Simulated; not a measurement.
# Yb2Ni4, a composed functional +U: a self-consistent calculation at fixed positions

Program: an electronic-structure code (development build), plane waves with its own PAW datasets. The cell is a known structure type with other elements put in, then strained and with its atoms displaced. It was generated, and needn't be a real material.

## Input

Lengths are in Å, energies in eV and positions fractional. Keys for the starting density, mixing and convergence are left out.

```yaml
crystal:
  lattice:
    - [-2.001886, 3.197597, 3.748728]
    - [4.035434, -0.019843, 0.035523]
    - [1.971201, 3.254301, -3.816175]
  atoms:
    - { symbol: Yb, position: [0.772357, 0.471849, 0.701571], spin: 1.0 }
    - { symbol: Yb, position: [0.226848, 0.533044, 0.27562], spin: 1.0 }
    - { symbol: Ni, position: [0.230134, 0.161642, 0.891811], spin: 2.0 }
    - { symbol: Ni, position: [0.596523, 0.142828, 0.290744], spin: 2.0 }
    - { symbol: Ni, position: [0.776629, 0.84821, 0.095066], spin: 2.0 }
    - { symbol: Ni, position: [0.347073, 0.848454, 0.731991], spin: 2.0 }
kpoints:
  mp_grid: { grid: [4, 5, 4], shift: [0.0, 0.0, 0.0] }
magnetization:
  spin_polarized: true
scf:
  occupations: { method: fermi_dirac }
hamiltonian:
  pseudopotentials: { kind: paw }
  xc:
    exchange: { pbe: { weight: 1.0, kappa: 0.556, mu: 0.1349 } }
    correlation: lda
  hubbard:
    sites:
      - { species: Ni, l: d, u_eff: 6.36 }
      - { species: Yb, l: f, u_eff: 4.05 }
    projectors: all-electron-ortho-atomic
basis:
  ecutwfc: 420
```

## Result

- Free energy: -50836.8571 eV per cell, -8472.8095 eV per atom (its zero depends on the PAW datasets)
- Energy extrapolated to zero smearing: -50836.8166 eV per cell
- Valence electrons: 120
- k-points at the start of the run: 42
- Spin: collinear
- Total spin moment of the cell: about 2.9 μB

Electrons near each atom are the smooth valence density's integral over a sphere (radii in Å: Yb 1.40, Ni 1.38). The spheres may overlap, only waves up to 11 Å⁻¹ are summed, and the values aren't ionic charges. The spin moments are the program's own, from other spheres that don't overlap.

| Atom | Electrons | Spin moment, μB |
|---|---|---|
| Yb 1 | 22.28 | -0.01 |
| Yb 2 | 22.31 | 0.00 |
| Ni 3 | 17.86 | 0.90 |
| Ni 4 | 17.64 | 0.94 |
| Ni 5 | 17.59 | 0.95 |
| Ni 6 | 18.03 | 0.10 |

Long-wave Fourier components of the smooth valence density, as its integral over the cell times exp(-iG·r), in electrons:

| h k l | d, Å | Re | Im |
|---|---|---|---|
| 0 0 1 | 4.968 | 10.5 | 0.94 |
| 1 0 0 | 4.869 | -12.0 | -4.22 |
| 1 0 -1 | 3.799 | 3.92 | -5.62 |
| 0 1 0 | 3.589 | -1.50 | 0.64 |
| 1 -1 -1 | 3.539 | -7.37 | 3.40 |
| 1 -1 0 | 3.435 | -14.0 | -4.24 |
| 0 1 1 | 3.406 | 15.8 | 2.33 |
| 1 0 1 | 3.225 | 9.00 | 0.26 |
| 0 1 -1 | 2.581 | 16.8 | 1.61 |
| 1 1 0 | 2.541 | -13.7 | 1.47 |
| 1 -1 -2 | 2.532 | 38.3 | 3.86 |
| 2 -1 -1 | 2.517 | -28.9 | 6.21 |
| 0 0 2 | 2.484 | -41.5 | 0.05 |
| 2 0 0 | 2.434 | -50.8 | 0.98 |

This state isn't known to be the ground state.
